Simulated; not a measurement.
# O2S2La2Cu2, PBE +U: a self-consistent calculation at fixed positions

Program: an electronic-structure code (development build), plane waves with its own PAW datasets. The cell matches entry 1532334 of the Crystallography Open Database, at 0.982 times its volume per atom.

## Input

Lengths are in Å, energies in eV and positions fractional. Keys for the starting density, mixing and convergence are left out.

```yaml
crystal:
  lattice:
    - [3.97236906, 0.0, 0.0]
    - [0.0, 3.97236906, 0.0]
    - [0.0, 0.0, 8.46653123]
  atoms:
    - { symbol: O, position: [0.25, 0.75, 0.0] }
    - { symbol: O, position: [0.75, 0.25, 0.0] }
    - { symbol: S, position: [0.25, 0.25, 0.661] }
    - { symbol: S, position: [0.75, 0.75, 0.339] }
    - { symbol: La, position: [0.25, 0.25, 0.1478] }
    - { symbol: La, position: [0.75, 0.75, 0.8522] }
    - { symbol: Cu, position: [0.25, 0.75, 0.5] }
    - { symbol: Cu, position: [0.75, 0.25, 0.5] }
kpoints:
  mp_grid: { grid: [5, 5, 2], shift: [0.5, 0.5, 0.0] }
magnetization:
  spin_polarized: true
scf:
  occupations: { method: cold, width: 0.1944 }
hamiltonian:
  pseudopotentials: { kind: paw }
  xc: pbe
  hubbard:
    projectors: all-electron-ortho-atomic
    sites: [{ species: Cu, l: d, u_eff: 6.11 }]
basis:
  ecutwfc: 420
```

## Result

- Free energy: -28699.9831 eV per cell, -3587.4979 eV per atom (its zero depends on the PAW datasets)
- Energy extrapolated to zero smearing: -28699.9831 eV per cell
- Valence electrons: 84
- k-points at the start of the run: 12
- Spin: collinear, with every site's spin moment under 0.01 μB

Electrons near each atom are the smooth valence density's integral over a sphere (radii in Å: O 0.95, S 1.32, La 1.40, Cu 1.40). The spheres may overlap, only waves up to 11 Å⁻¹ are summed, and the values aren't ionic charges.

| Atom | Electrons |
|---|---|
| O 1 | 5.74 |
| O 2 | 5.74 |
| S 3 | 5.45 |
| S 4 | 5.45 |
| La 5 | 8.34 |
| La 6 | 8.34 |
| Cu 7 | 18.67 |
| Cu 8 | 18.67 |

Long-wave Fourier components of the smooth valence density, as its integral over the cell times exp(-iG·r), in electrons:

| h k l | d, Å | Re | Im |
|---|---|---|---|
| 0 0 1 | 8.466 | -19.3 | 0.00 |
| 0 0 2 | 4.233 | 36.5 | 0.00 |
| 0 1 1 | 3.596 | -2.58 | 0.00 |
| 0 1 -1 | 3.596 | 2.58 | 0.00 |
| 1 0 1 | 3.596 | -2.58 | 0.00 |
| 1 0 -1 | 3.596 | 2.58 | 0.00 |
| 0 1 2 | 2.897 | -11.8 | 0.00 |
| 0 1 -2 | 2.897 | 11.8 | 0.00 |
| 1 0 2 | 2.897 | -11.8 | 0.00 |
| 1 0 -2 | 2.897 | 11.8 | 0.00 |
| 0 0 3 | 2.822 | -21.8 | 0.00 |
| 1 1 0 | 2.809 | 25.2 | 0.00 |
| 1 -1 0 | 2.809 | -25.2 | 0.00 |
| 1 1 1 | 2.666 | -20.9 | 0.00 |

This state isn't known to be the ground state.
